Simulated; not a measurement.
# Ru2F6, a composed functional: a self-consistent calculation at fixed positions

Program: an electronic-structure code (development build), plane waves with its own PAW datasets. The cell is strained, with displaced atoms. It was generated, and needn't be a real material.

## Input

Lengths are in Å, energies in eV and positions fractional. Keys for the starting density, mixing and convergence are left out.

```yaml
crystal:
  lattice:
    - [0.018605, -2.663265, 3.950662]
    - [2.272275, -1.5417, -3.941403]
    - [3.106838, 1.514216, 3.947197]
  atoms:
    - { symbol: Ru, position: [0.997846, 0.013106, 0.985582] }
    - { symbol: Ru, position: [0.462232, 0.445593, 0.466135] }
    - { symbol: F, position: [0.399978, 0.896189, 0.752647] }
    - { symbol: F, position: [0.13738, 0.330526, 0.789816] }
    - { symbol: F, position: [0.745923, 0.579307, 0.758415] }
    - { symbol: F, position: [0.633744, 0.087874, 0.216027] }
    - { symbol: F, position: [0.918019, 0.762002, 0.236008] }
    - { symbol: F, position: [0.261423, 0.36485, 0.245483] }
kpoints:
  mp_grid: { grid: [5, 5, 4], shift: [0.5, 0.5, 0.0] }
magnetization:
  spin_polarized: false
scf:
  occupations: { method: fermi_dirac }
  lower_state_search: "off"
hamiltonian:
  pseudopotentials: { kind: paw }
  xc: { exchange: slater, correlation: lda }
basis:
  ecutwfc: 420
```

## Result

- Free energy: -16271.0914 eV per cell, -2033.8864 eV per atom (its zero depends on the PAW datasets)
- Energy extrapolated to zero smearing: -16270.9940 eV per cell
- Valence electrons: 74
- k-points at the start of the run: 51
- Spin: not polarised

Electrons near each atom are the smooth valence density's integral over a sphere (radii in Å: Ru 1.40, F 0.96). The spheres may overlap, only waves up to 11 Å⁻¹ are summed, and the values aren't ionic charges.

| Atom | Electrons |
|---|---|
| Ru 1 | 16.53 |
| Ru 2 | 16.64 |
| F 3 | 6.71 |
| F 4 | 6.89 |
| F 5 | 6.69 |
| F 6 | 6.92 |
| F 7 | 6.72 |
| F 8 | 7.00 |

Long-wave Fourier components of the smooth valence density, as its integral over the cell times exp(-iG·r), in electrons:

| h k l | d, Å | Re | Im |
|---|---|---|---|
| 0 0 1 | 4.488 | 4.22 | -1.42 |
| 0 1 0 | 4.022 | -1.13 | -5.13 |
| 1 -1 1 | 3.946 | -0.41 | -1.45 |
| 1 0 0 | 3.912 | 0.00 | -3.12 |
| 1 0 1 | 3.568 | 24.2 | 3.88 |
| 1 -1 0 | 3.545 | 22.8 | 0.69 |
| 0 1 -1 | 3.473 | 24.0 | 2.88 |
| 0 1 1 | 2.672 | 13.3 | -0.59 |
| 1 -1 2 | 2.598 | 12.8 | 7.01 |
| 1 0 -1 | 2.570 | 14.1 | 1.44 |
| 1 -2 1 | 2.401 | 3.96 | 0.35 |
| 1 1 0 | 2.392 | -0.29 | 6.18 |
| 2 -1 1 | 2.382 | -0.01 | 6.84 |
| 1 0 2 | 2.288 | 4.45 | -0.86 |

This state isn't known to be the ground state.
